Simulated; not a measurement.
# GeMnF6, PBE with spin-orbit coupling: a self-consistent calculation at fixed positions

Program: an electronic-structure code (development build), plane waves with its own PAW datasets. The cell is a known structure type with other elements put in, then strained and with its atoms displaced. It was generated, and needn't be a real material.

## Input

Lengths are in Å, energies in eV and positions fractional. Keys for the starting density, mixing and convergence are left out.

```yaml
crystal:
  lattice:
    - [2.776132, 4.69339, -0.081086]
    - [-2.59676, 4.589829, -0.202032]
    - [0.045551, -3.236775, 4.777452]
  atoms:
    - { symbol: Ge, position: [0.001811, 0.998336, 0.005402] }
    - { symbol: Mn, position: [0.483548, 0.508508, 0.480379], spin: 4.5, spin_axis: [0.00789, -0.56088, 0.82786] }
    - { symbol: F, position: [0.426668, 0.805635, 0.233227] }
    - { symbol: F, position: [0.037251, 0.406545, 0.241423] }
    - { symbol: F, position: [0.795989, 0.033978, 0.259534] }
    - { symbol: F, position: [0.558921, 0.170378, 0.734345] }
    - { symbol: F, position: [0.015955, 0.563804, 0.754865] }
    - { symbol: F, position: [0.193459, 0.966516, 0.735282] }
kpoints:
  mp_grid: { grid: [4, 4, 4], shift: [0.5, 0.5, 0.5] }
magnetization:
  noncollinear: true
  spin_orbit: true
scf:
  occupations: { method: fermi_dirac }
hamiltonian:
  pseudopotentials: { kind: paw_fr }
  xc: pbe
basis:
  ecutwfc: 420
```

## Result

- Free energy: -13043.1567 eV per cell, -1630.3946 eV per atom (its zero depends on the PAW datasets)
- Energy extrapolated to zero smearing: -13043.1566 eV per cell
- Valence electrons: 71
- k-points at the start of the run: 64
- Spin: spinor wavefunctions
- Total spin moment of the cell: about (0.0, -2.8, 4.1) μB

Electrons near each atom are the smooth valence density's integral over a sphere (radii in Å: Ge 1.40, Mn 1.40, F 0.96). The spheres may overlap, only waves up to 11 Å⁻¹ are summed, and the values aren't ionic charges. The spin moments are the program's own, under a smooth weight round each atom that overlaps its neighbours', so an atom can show some of a neighbour's spin and they needn't add up to the total.

| Atom | Electrons | Spin moment (x, y, z), μB |
|---|---|---|
| Ge 1 | 12.90 | 0.00, -0.01, 0.01 |
| Mn 2 | 13.38 | 0.04, -2.44, 3.60 |
| F 3 | 6.62 | 0.00, -0.03, 0.04 |
| F 4 | 6.65 | 0.00, -0.04, 0.06 |
| F 5 | 6.60 | 0.00, -0.04, 0.06 |
| F 6 | 6.58 | 0.00, -0.02, 0.03 |
| F 7 | 6.61 | 0.00, -0.02, 0.02 |
| F 8 | 6.61 | 0.00, -0.04, 0.06 |

Long-wave Fourier components of the smooth valence density, as its integral over the cell times exp(-iG·r), in electrons:

| h k l | d, Å | Re | Im |
|---|---|---|---|
| 0 0 1 | 4.673 | -1.26 | -1.83 |
| 1 0 0 | 4.492 | 3.92 | -3.88 |
| 1 1 -1 | 4.482 | 5.09 | 0.91 |
| 0 1 0 | 4.252 | 5.52 | 0.11 |
| 0 1 -1 | 3.954 | 17.8 | -0.88 |
| 1 0 -1 | 3.902 | 16.3 | -0.74 |
| 1 1 0 | 3.759 | 16.8 | 1.58 |
| 1 1 -2 | 2.882 | 25.2 | -2.32 |
| 1 0 1 | 2.828 | 23.9 | 1.71 |
| 2 1 -1 | 2.725 | 4.99 | -1.28 |
| 0 1 1 | 2.689 | 19.4 | 1.52 |
| 1 -1 0 | 2.683 | 3.46 | 3.79 |
| 1 2 -1 | 2.631 | 6.74 | -0.56 |
| 0 1 -2 | 2.468 | -5.20 | 4.84 |

This state isn't known to be the ground state.
